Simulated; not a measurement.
# Pd4Si4Hf, r2SCAN: a self-consistent calculation at fixed positions

Program: an electronic-structure code (development build), plane waves with its own PAW datasets. The cell is a crystal's, with a point defect. It was generated, and needn't be a real material.

## Input

Lengths are in Å, energies in eV and positions fractional. Keys for the starting density, mixing and convergence are left out.

```yaml
crystal:
  lattice:
    - [-1.862064, 1.93079, 4.933672]
    - [3.848377, -0.031648, 0.060421]
    - [-0.063295, 7.560356, 0.038566]
  atoms:
    - { symbol: Pd, position: [0.515042, 0.258492, 0.624791] }
    - { symbol: Pd, position: [0.49522, 0.261584, 0.132511] }
    - { symbol: Pd, position: [0.522408, 0.750018, 0.863016] }
    - { symbol: Pd, position: [0.496666, 0.745823, 0.38041] }
    - { symbol: Si, position: [0.755418, 0.384706, 0.308285] }
    - { symbol: Si, position: [0.750826, 0.400351, 0.823701] }
    - { symbol: Si, position: [0.246243, 0.638605, 0.194689] }
    - { symbol: Si, position: [0.247272, 0.616063, 0.687121] }
    - { symbol: Hf, position: [0.011735, 0.00447, 0.490563] }
kpoints:
  mp_grid: { grid: [4, 5, 3], shift: [0.0, 0.5, 0.0] }
magnetization:
  spin_polarized: false
scf:
  occupations: { method: fermi_dirac }
  lower_state_search: "off"
hamiltonian:
  pseudopotentials: { kind: paw }
  xc: r2scan
basis:
  ecutwfc: 500
```

## Result

- Free energy: -46234.2645 eV per cell, -5137.1405 eV per atom (its zero depends on the PAW datasets)
- Energy extrapolated to zero smearing: -46234.1897 eV per cell
- Valence electrons: 114
- k-points at the start of the run: 31
- Spin: not polarised

Electrons near each atom are the smooth valence density's integral over a sphere (radii in Å: Pd 1.40, Si 1.40, Hf 1.40). The spheres may overlap, only waves up to 11 Å⁻¹ are summed, and the values aren't ionic charges.

| Atom | Electrons |
|---|---|
| Pd 1 | 18.02 |
| Pd 2 | 18.03 |
| Pd 3 | 17.99 |
| Pd 4 | 18.09 |
| Si 5 | 4.17 |
| Si 6 | 4.38 |
| Si 7 | 4.13 |
| Si 8 | 4.11 |
| Hf 9 | 23.85 |

Long-wave Fourier components of the smooth valence density, as its integral over the cell times exp(-iG·r), in electrons:

| h k l | d, Å | Re | Im |
|---|---|---|---|
| 0 0 1 | 7.038 | -25.4 | -0.89 |
| 1 0 1 | 4.999 | -23.3 | 0.38 |
| 1 0 0 | 4.952 | -38.3 | 1.16 |
| 0 1 0 | 3.624 | 12.4 | -0.19 |
| 1 -1 0 | 3.548 | 17.5 | -1.22 |
| 1 0 2 | 3.544 | 16.1 | 1.02 |
| 0 0 2 | 3.519 | 12.3 | 2.34 |
| 1 0 -1 | 3.494 | -14.5 | 3.49 |
| 1 -1 1 | 3.387 | -17.5 | -0.78 |
| 0 1 1 | 3.374 | -19.8 | -0.91 |
| 0 1 -1 | 3.089 | -16.2 | 0.73 |
| 1 -1 -1 | 2.987 | -13.7 | 0.85 |
| 1 -1 2 | 2.719 | -23.6 | 2.27 |
| 0 1 2 | 2.674 | -23.1 | 2.25 |

This state isn't known to be the ground state.
